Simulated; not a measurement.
# Br4O4Sc4, r2SCAN: a self-consistent calculation at fixed positions

Program: an electronic-structure code (development build), plane waves with its own PAW datasets. The cell is strained, with displaced atoms. It was generated, and needn't be a real material.

## Input

Lengths are in Å, energies in eV and positions fractional. Keys for the starting density, mixing and convergence are left out.

```yaml
crystal:
  lattice:
    - [7.094454, -0.047464, 0.02899]
    - [-0.026431, 4.027623, -0.035719]
    - [0.035517, -0.078586, 8.756945]
  atoms:
    - { symbol: Br, position: [0.142269, 0.267093, 0.178305] }
    - { symbol: Br, position: [0.628532, 0.26816, 0.191797] }
    - { symbol: Br, position: [0.357239, 0.741497, 0.820715] }
    - { symbol: Br, position: [0.875948, 0.761976, 0.834423] }
    - { symbol: O, position: [0.37209, 0.742521, 0.484359] }
    - { symbol: O, position: [0.908145, 0.768228, 0.464215] }
    - { symbol: O, position: [0.145856, 0.214752, 0.549489] }
    - { symbol: O, position: [0.639897, 0.243218, 0.532737] }
    - { symbol: Sc, position: [0.403049, 0.244172, 0.408803] }
    - { symbol: Sc, position: [0.87089, 0.213323, 0.381619] }
    - { symbol: Sc, position: [0.133812, 0.788547, 0.600779] }
    - { symbol: Sc, position: [0.601863, 0.757526, 0.617281] }
kpoints:
  mp_grid: { grid: [3, 5, 2], shift: [0.5, 0.5, 0.0] }
magnetization:
  spin_polarized: false
scf:
  occupations: { method: cold, width: 0.0421 }
  lower_state_search: "off"
hamiltonian:
  pseudopotentials: { kind: paw }
  xc: r2scan
basis:
  ecutwfc: 500
```

## Result

- Free energy: -22032.2122 eV per cell, -1836.0177 eV per atom (its zero depends on the PAW datasets)
- Energy extrapolated to zero smearing: -22032.2122 eV per cell
- Valence electrons: 96
- k-points at the start of the run: 16
- Spin: not polarised

Electrons near each atom are the smooth valence density's integral over a sphere (radii in Å: Br 1.40, O 0.95, Sc 1.40). The spheres may overlap, only waves up to 11 Å⁻¹ are summed, and the values aren't ionic charges.

| Atom | Electrons |
|---|---|
| Br 1 | 6.15 |
| Br 2 | 6.26 |
| Br 3 | 6.23 |
| Br 4 | 6.13 |
| O 5 | 5.84 |
| O 6 | 5.76 |
| O 7 | 5.81 |
| O 8 | 5.79 |
| Sc 9 | 9.93 |
| Sc 10 | 9.85 |
| Sc 11 | 10.57 |
| Sc 12 | 9.77 |

Long-wave Fourier components of the smooth valence density, as the integral over the cell of the density times exp(-iG·r), in electrons:

| h k l | d, Å | Re | Im |
|---|---|---|---|
| 0 0 1 | 8.756 | -43.0 | 1.20 |
| 1 0 0 | 7.094 | -1.54 | -1.99 |
| 1 0 1 | 5.533 | 5.31 | 0.63 |
| 1 0 -1 | 5.490 | -0.81 | 2.80 |
| 0 0 2 | 4.378 | 14.8 | -1.27 |
| 0 1 0 | 4.027 | 5.13 | 0.14 |
| 1 0 2 | 3.739 | -4.92 | -1.15 |
| 1 0 -2 | 3.712 | 3.77 | -4.64 |
| 0 1 -1 | 3.683 | 22.7 | -0.63 |
| 0 1 1 | 3.634 | -32.3 | 1.66 |
| 2 0 0 | 3.547 | 1.17 | -0.29 |
| 1 -1 0 | 3.522 | 0.52 | -1.38 |
| 1 1 0 | 3.482 | 6.05 | 1.50 |
| 2 0 1 | 3.297 | 5.02 | -0.59 |

This state isn't known to be the ground state.
